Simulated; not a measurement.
# HoPt2, r2SCAN +U: a self-consistent calculation at fixed positions

Program: an electronic-structure code (development build), plane waves with its own PAW datasets. The cell is a known structure type with other elements put in, at an estimated volume. It was generated, and needn't be a real material.

## Input

Lengths are in Å, energies in eV and positions fractional. Keys for the starting density, mixing and convergence are left out.

```yaml
crystal:
  lattice:
    - [0.0, 3.596833, 0.0]
    - [3.596833, 0.0, 0.0]
    - [1.798416, 1.798416, -4.404882]
  atoms:
    - { symbol: Ho, position: [0.0, 0.0, 0.0] }
    - { symbol: Pt, position: [0.325, 0.325, 0.35] }
    - { symbol: Pt, position: [0.675, 0.675, 0.65] }
kpoints:
  mp_grid: { grid: [5, 5, 4], shift: [0.5, 0.5, 0.5] }
magnetization:
  spin_polarized: false
scf:
  occupations: { method: fermi_dirac }
hamiltonian:
  pseudopotentials: { kind: paw }
  xc: r2scan
  hubbard:
    projectors: all-electron-ortho-atomic
    sites: [{ species: Ho, l: f, u_eff: 4.87 }]
basis:
  ecutwfc: 500
```

## Result

- Free energy: -36402.6064 eV per cell, -12134.2021 eV per atom (its zero depends on the PAW datasets)
- Energy extrapolated to zero smearing: -36402.5670 eV per cell
- Valence electrons: 57
- k-points at the start of the run: 50 (the crystal's symmetry wasn't imposed)
- Spin: not polarised

Electrons near each atom are the smooth valence density's integral over a sphere (radii in Å: Ho 1.40, Pt 1.40). The spheres may overlap, only waves up to 11 Å⁻¹ are summed, and the values aren't ionic charges.

| Atom | Electrons |
|---|---|
| Ho 1 | 18.93 |
| Pt 2 | 17.03 |
| Pt 3 | 17.03 |

Eigenvalues of the Hubbard occupation matrices (for one spin):

- Ho 1 4f: 0.02 0.08 1.00 1.00 1.00 1.00 1.00

Long-wave Fourier components of the smooth valence density, as its integral over the cell times exp(-iG·r), in electrons:

| h k l | d, Å | Re | Im |
|---|---|---|---|
| 0 0 1 | 4.405 | -0.05 | 0.00 |
| 0 1 0 | 3.330 | 3.52 | 0.00 |
| 1 0 0 | 3.330 | 3.52 | 0.00 |
| 0 1 1 | 3.330 | 3.52 | 0.00 |
| 1 0 1 | 3.330 | 3.52 | 0.00 |
| 1 -1 0 | 2.543 | 30.1 | 0.00 |
| 1 1 1 | 2.543 | 30.1 | 0.00 |
| 0 1 -1 | 2.275 | 26.2 | 0.00 |
| 1 0 -1 | 2.275 | 26.2 | 0.00 |
| 0 1 2 | 2.275 | 26.2 | 0.00 |
| 1 0 2 | 2.275 | 26.2 | 0.00 |
| 1 1 0 | 2.203 | 1.58 | 0.00 |
| 1 -1 1 | 2.203 | 1.58 | 0.00 |
| 1 -1 -1 | 2.203 | 1.55 | 0.00 |

This state isn't known to be the ground state.
